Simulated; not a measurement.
# Ti4O8Li2, PBE +U: a self-consistent calculation at fixed positions

Program: an electronic-structure code (development build), plane waves with its own PAW datasets. The cell is a known structure type with other elements put in, at an estimated volume. It was generated, and needn't be a real material.

## Input

Lengths are in Å, energies in eV and positions fractional. Keys for the starting density, mixing and convergence are left out.

```yaml
crystal:
  lattice:
    - [0.0, 4.22542106, 4.22542106]
    - [4.22542106, 0.0, 4.22542106]
    - [4.22542106, 4.22542106, 0.0]
  atoms:
    - { symbol: Ti, position: [0.5, 0.5, 0.5], spin: 1.0 }
    - { symbol: Ti, position: [0.0, 0.5, 0.5], spin: 1.0 }
    - { symbol: Ti, position: [0.5, 0.5, 0.0], spin: -1.0 }
    - { symbol: Ti, position: [0.5, 0.0, 0.5], spin: -1.0 }
    - { symbol: O, position: [0.26147, 0.26147, 0.26147] }
    - { symbol: O, position: [0.28441, 0.73853, 0.73853] }
    - { symbol: O, position: [0.26147, 0.26147, 0.71559] }
    - { symbol: O, position: [0.73853, 0.28441, 0.73853] }
    - { symbol: O, position: [0.71559, 0.26147, 0.26147] }
    - { symbol: O, position: [0.73853, 0.73853, 0.73853] }
    - { symbol: O, position: [0.26147, 0.71559, 0.26147] }
    - { symbol: O, position: [0.73853, 0.73853, 0.28441] }
    - { symbol: Li, position: [0.125, 0.125, 0.125] }
    - { symbol: Li, position: [0.875, 0.875, 0.875] }
kpoints:
  mp_grid: { grid: [4, 4, 4], shift: [0.0, 0.0, 0.0] }
magnetization:
  spin_polarized: true
scf:
  occupations: { method: fermi_dirac, width: 0.0259 }
hamiltonian:
  pseudopotentials: { kind: paw }
  xc: pbe
  hubbard:
    projectors: all-electron-ortho-atomic
    sites: [{ species: Ti, l: d, u_eff: 6.98 }]
basis:
  ecutwfc: 420
```

## Result

- Free energy: -14946.3852 eV per cell, -1067.5989 eV per atom (its zero depends on the PAW datasets)
- Energy extrapolated to zero smearing: -14946.3852 eV per cell
- Valence electrons: 102
- k-points at the start of the run: 36 (the crystal's symmetry wasn't imposed)
- Spin: collinear
- Total spin moment of the cell: about 0.0 μB

Electrons near each atom are the smooth valence density's integral over a sphere (radii in Å: Ti 1.40, O 0.95, Li 1.40). The spheres may overlap, only waves up to 11 Å⁻¹ are summed, and the values aren't ionic charges. The spin moments are the program's own, from other spheres that don't overlap.

| Atom | Electrons | Spin moment, μB |
|---|---|---|
| Ti 1 | 11.67 | 0.71 |
| Ti 2 | 11.48 | 0.00 |
| Ti 3 | 11.48 | 0.00 |
| Ti 4 | 11.67 | -0.71 |
| O 5 | 5.79 | -0.01 |
| O 6 | 5.81 | 0.00 |
| O 7 | 5.81 | 0.00 |
| O 8 | 5.79 | 0.01 |
| O 9 | 5.81 | 0.00 |
| O 10 | 5.79 | -0.01 |
| O 11 | 5.79 | 0.01 |
| O 12 | 5.81 | 0.00 |
| Li 13 | 3.40 | 0.00 |
| Li 14 | 3.40 | 0.00 |

Long-wave Fourier components of the smooth valence density, as its integral over the cell times exp(-iG·r), in electrons:

| h k l | d, Å | Re | Im |
|---|---|---|---|
| 0 0 1 | 4.879 | -20.3 | 0.00 |
| 0 1 0 | 4.879 | -20.1 | 0.00 |
| 1 0 0 | 4.879 | -20.3 | 0.00 |
| 1 1 1 | 4.879 | 20.1 | 0.00 |
| 1 0 1 | 4.225 | 0.40 | 0.00 |
| 0 1 -1 | 2.988 | 4.60 | 0.00 |
| 1 0 -1 | 2.988 | 4.71 | 0.00 |
| 1 1 2 | 2.988 | -4.60 | 0.00 |
| 1 -1 0 | 2.988 | 4.60 | 0.00 |
| 1 2 1 | 2.988 | -4.11 | 0.00 |
| 2 1 1 | 2.988 | -4.60 | 0.00 |
| 0 1 2 | 2.548 | -13.5 | 0.00 |
| 0 2 1 | 2.548 | -13.9 | 0.00 |
| 1 0 2 | 2.548 | -13.7 | 0.00 |

This state isn't known to be the ground state.
